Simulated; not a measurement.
# FeBF3, r2SCAN +U: a self-consistent calculation at fixed positions

Program: an electronic-structure code (development build), plane waves with its own PAW datasets. The cell is a known structure type with other elements put in, then strained and with its atoms displaced. It was generated, and needn't be a real material.

## Input

Lengths are in Å, energies in eV and positions fractional. Keys for the starting density, mixing and convergence are left out.

```yaml
crystal:
  lattice:
    - [3.349739, -0.026524, -0.036387]
    - [-0.026524, 3.3588, 0.022494]
    - [-0.036387, 0.022494, 3.324799]
  atoms:
    - { symbol: Fe, position: [0.006813, 0.009051, 0.006067] }
    - { symbol: B, position: [0.489584, 0.488209, 0.518771] }
    - { symbol: F, position: [0.508783, 0.51216, 0.032718] }
    - { symbol: F, position: [0.995198, 0.493407, 0.511667] }
    - { symbol: F, position: [0.481402, 0.992081, 0.518446] }
kpoints:
  mp_grid: { grid: [5, 5, 5], shift: [0.5, 0.5, 0.0] }
magnetization:
  spin_polarized: true
scf:
  occupations: { method: fermi_dirac }
hamiltonian:
  pseudopotentials: { kind: paw }
  xc: r2scan
  hubbard:
    projectors: all-electron-ortho-atomic
    sites:
      - { species: Fe, l: d, u_eff: 3.53 }
      - { species: F, l: p, u_eff: 0.0 }
    v: [{ species: [Fe, F], l: [d, p], v: 1.09, r_cut: 2.757 }]
basis:
  ecutwfc: 500
```

## Result

- Free energy: -7063.5864 eV per cell, -1412.7173 eV per atom (its zero depends on the PAW datasets)
- Energy extrapolated to zero smearing: -7063.5779 eV per cell
- Valence electrons: 40
- k-points at the start of the run: 63
- Spin: collinear
- Total spin moment of the cell: about 3.1 μB

Electrons near each atom are the smooth valence density's integral over a sphere (radii in Å: Fe 1.40, B 1.15, F 0.96). The spheres may overlap, only waves up to 11 Å⁻¹ are summed, and the values aren't ionic charges. The spin moments are the program's own, from other spheres that don't overlap.

| Atom | Electrons | Spin moment, μB |
|---|---|---|
| Fe 1 | 15.38 | 2.72 |
| B 2 | 3.60 | 0.00 |
| F 3 | 6.88 | 0.02 |
| F 4 | 6.87 | 0.02 |
| F 5 | 6.87 | 0.03 |

Long-wave Fourier components of the smooth valence density, as its integral over the cell times exp(-iG·r), in electrons:

| h k l | d, Å | Re | Im |
|---|---|---|---|
| 0 1 0 | 3.358 | 5.21 | -0.32 |
| 1 0 0 | 3.349 | 5.24 | -0.78 |
| 0 0 1 | 3.324 | 5.13 | -0.37 |
| 1 -1 0 | 2.390 | 6.07 | -0.03 |
| 1 0 -1 | 2.385 | 5.99 | -0.01 |
| 0 1 1 | 2.378 | 6.19 | 0.46 |
| 1 1 0 | 2.353 | 5.96 | -2.61 |
| 0 1 -1 | 2.347 | 6.02 | -0.87 |
| 1 0 1 | 2.334 | 6.07 | 0.53 |
| 1 -1 -1 | 1.964 | 19.6 | 2.22 |
| 1 1 -1 | 1.926 | 19.2 | 1.29 |
| 1 -1 1 | 1.918 | 19.3 | -1.35 |
| 1 1 1 | 1.915 | 19.0 | -2.20 |
| 0 2 0 | 1.679 | 17.0 | -0.70 |

This state isn't known to be the ground state.
